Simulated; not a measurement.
# YTe, revPBE: a self-consistent calculation at fixed positions

Program: an electronic-structure code (development build), plane waves with its own PAW datasets. The cell matches entry 1539910 of the Crystallography Open Database, at 1.045 times its volume per atom.

## Input

Lengths are in Å, energies in eV and positions fractional. Keys for the starting density, mixing and convergence are left out.

```yaml
crystal:
  lattice:
    - [0.0, 3.085113, 3.085113]
    - [3.085113, 0.0, 3.085113]
    - [3.085113, 3.085113, 0.0]
  atoms:
    - { symbol: "Y", position: [0.5, 0.5, 0.5] }
    - { symbol: Te, position: [0.0, 0.0, 0.0] }
kpoints:
  mp_grid: { grid: [5, 5, 5], shift: [0.0, 0.0, 0.0] }
magnetization:
  spin_polarized: false
scf:
  occupations: { method: fermi_dirac }
  lower_state_search: "off"
hamiltonian:
  pseudopotentials: { kind: paw }
  xc: revpbe
basis:
  ecutwfc: 420
```

## Result

- Free energy: -10842.3948 eV per cell, -5421.1974 eV per atom (its zero depends on the PAW datasets)
- Energy extrapolated to zero smearing: -10842.3731 eV per cell
- Valence electrons: 27
- k-points at the start of the run: 10
- Spin: not polarised

Electrons near each atom are the smooth valence density's integral over a sphere (radii in Å: Y 1.40, Te 1.40). The spheres may overlap, only waves up to 11 Å⁻¹ are summed, and the values aren't ionic charges.

| Atom | Electrons |
|---|---|
| Y 1 | 8.86 |
| Te 2 | 14.28 |

Long-wave Fourier components of the smooth valence density, as its integral over the cell times exp(-iG·r), in electrons:

| h k l | d, Å | Re | Im |
|---|---|---|---|
| 0 0 1 | 3.562 | 4.56 | 0.00 |
| 0 1 0 | 3.562 | 4.56 | 0.00 |
| 1 0 0 | 3.562 | 4.56 | 0.00 |
| 1 1 1 | 3.562 | 4.56 | 0.00 |
| 0 1 1 | 3.085 | 15.0 | 0.00 |
| 1 0 1 | 3.085 | 15.0 | 0.00 |
| 1 1 0 | 3.085 | 15.0 | 0.00 |
| 0 1 -1 | 2.182 | 10.0 | 0.00 |
| 1 0 -1 | 2.182 | 10.0 | 0.00 |
| 1 1 2 | 2.182 | 10.0 | 0.00 |
| 1 2 1 | 2.182 | 10.0 | 0.00 |
| 1 -1 0 | 2.182 | 10.0 | 0.00 |
| 2 1 1 | 2.182 | 10.0 | 0.00 |
| 0 1 2 | 1.860 | 2.91 | 0.00 |

This state isn't known to be the ground state.
